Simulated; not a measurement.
# GdB2Ru3, r2SCAN: a self-consistent calculation at fixed positions

Program: an electronic-structure code (development build), plane waves with its own PAW datasets. The cell is strained, with displaced atoms. It was generated, and needn't be a real material.

## Input

Lengths are in Å, energies in eV and positions fractional. Keys for the starting density, mixing and convergence are left out.

```yaml
crystal:
  lattice:
    - [5.533873, 0.058711, -0.021606]
    - [-2.716091, 4.865462, 0.034915]
    - [-0.011895, 0.015327, 3.021707]
  atoms:
    - { symbol: Gd, position: [0.007643, 0.000777, 0.980218] }
    - { symbol: B, position: [0.333122, 0.667197, 0.013513] }
    - { symbol: B, position: [0.668234, 0.342043, 0.016433] }
    - { symbol: Ru, position: [0.5073, 0.998826, 0.48986] }
    - { symbol: Ru, position: [0.499913, 0.493765, 0.500334] }
    - { symbol: Ru, position: [0.001181, 0.48131, 0.520929] }
kpoints:
  mp_grid: { grid: [4, 4, 6], shift: [0.5, 0.0, 0.0] }
magnetization:
  spin_polarized: false
scf:
  occupations: { method: fermi_dirac, width: 0.0425 }
  lower_state_search: standard
hamiltonian:
  pseudopotentials: { kind: paw }
  xc: r2scan
basis:
  ecutwfc: 500
```

## Result

- Free energy: -27325.9884 eV per cell, -4554.3314 eV per atom (its zero depends on the PAW datasets)
- Energy extrapolated to zero smearing: -27325.9627 eV per cell
- Valence electrons: 72
- k-points at the start of the run: 48
- Spin: not polarised

Electrons near each atom are the smooth valence density's integral over a sphere (radii in Å: Gd 1.40, B 1.15, Ru 1.40). The spheres may overlap, only waves up to 11 Å⁻¹ are summed, and the values aren't ionic charges.

| Atom | Electrons |
|---|---|
| Gd 1 | 15.91 |
| B 2 | 3.07 |
| B 3 | 3.11 |
| Ru 4 | 15.39 |
| Ru 5 | 15.50 |
| Ru 6 | 15.44 |

Long-wave Fourier components of the smooth valence density, as its integral over the cell times exp(-iG·r), in electrons:

| h k l | d, Å | Re | Im |
|---|---|---|---|
| 0 1 0 | 4.894 | -1.06 | -1.96 |
| 1 0 0 | 4.861 | -1.04 | -0.18 |
| 1 -1 0 | 4.774 | -0.89 | 1.14 |
| 0 0 1 | 3.022 | -15.8 | 1.71 |
| 1 1 0 | 2.837 | 3.19 | -0.92 |
| 1 -2 0 | 2.785 | 2.84 | -1.11 |
| 2 -1 0 | 2.766 | 3.04 | -0.18 |
| 0 1 1 | 2.583 | 16.2 | 0.84 |
| 1 0 -1 | 2.568 | 16.1 | -3.57 |
| 1 -1 -1 | 2.567 | 16.1 | -2.25 |
| 1 0 1 | 2.564 | 16.3 | 2.09 |
| 0 1 -1 | 2.559 | 15.8 | 1.59 |
| 1 -1 1 | 2.539 | 15.8 | -0.84 |
| 0 2 0 | 2.447 | 30.7 | 2.47 |

This state isn't known to be the ground state.
